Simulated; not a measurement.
# TiSe2, r2SCAN: a self-consistent calculation at fixed positions

Program: an electronic-structure code (development build), plane waves with its own PAW datasets. The cell is a known structure type with other elements put in, then strained and with its atoms displaced. It was generated, and needn't be a real material.

## Input

Lengths are in Å, energies in eV and positions fractional. Keys for the starting density, mixing and convergence are left out.

```yaml
crystal:
  lattice:
    - [3.08906, 1.77772, -0.00857]
    - [3.089794, -1.778986, -0.028475]
    - [1.213111, -0.068608, -12.250989]
  atoms:
    - { symbol: Ti, position: [0.000881, 0.997808, 0.000138] }
    - { symbol: Se, position: [0.682206, 0.698216, 0.874218] }
    - { symbol: Se, position: [0.322787, 0.301061, 0.128989] }
kpoints:
  mp_grid: { grid: [6, 6, 2], shift: [0.0, 0.0, 0.5] }
magnetization:
  spin_polarized: false
scf:
  occupations: { method: fermi_dirac }
  lower_state_search: "off"
hamiltonian:
  pseudopotentials: { kind: paw }
  xc: r2scan
basis:
  ecutwfc: 500
```

## Result

- Free energy: -13464.4405 eV per cell, -4488.1468 eV per atom (its zero depends on the PAW datasets)
- Energy extrapolated to zero smearing: -13464.4266 eV per cell
- Valence electrons: 44
- k-points at the start of the run: 36
- Spin: not polarised

Electrons near each atom are the smooth valence density's integral over a sphere (radii in Å: Ti 1.40, Se 1.40). The spheres may overlap, only waves up to 11 Å⁻¹ are summed, and the values aren't ionic charges.

| Atom | Electrons |
|---|---|
| Ti 1 | 10.86 |
| Se 2 | 15.09 |
| Se 3 | 15.06 |

Long-wave Fourier components of the smooth valence density, as the integral over the cell of the density times exp(-iG·r), in electrons:

| h k l | d, Å | Re | Im |
|---|---|---|---|
| 0 0 1 | 12.243 | 33.2 | -0.23 |
| 0 0 2 | 6.122 | 9.42 | 0.00 |
| 0 0 3 | 4.081 | -10.0 | 0.55 |
| 1 0 0 | 3.079 | -2.15 | 0.11 |
| 0 1 0 | 3.077 | 0.29 | 0.09 |
| 1 1 0 | 3.073 | -8.64 | 0.28 |
| 0 0 4 | 3.061 | -14.7 | 0.86 |
| 1 1 1 | 3.057 | 7.16 | 0.06 |
| 0 1 1 | 3.029 | -12.5 | 0.25 |
| 1 0 1 | 3.017 | -13.5 | 0.49 |
| 1 0 -1 | 2.956 | 14.7 | -0.07 |
| 0 1 -1 | 2.942 | 16.9 | 0.23 |
| 1 1 -1 | 2.909 | -14.3 | 0.14 |
| 1 1 2 | 2.869 | 22.0 | -0.46 |

This state isn't known to be the ground state.
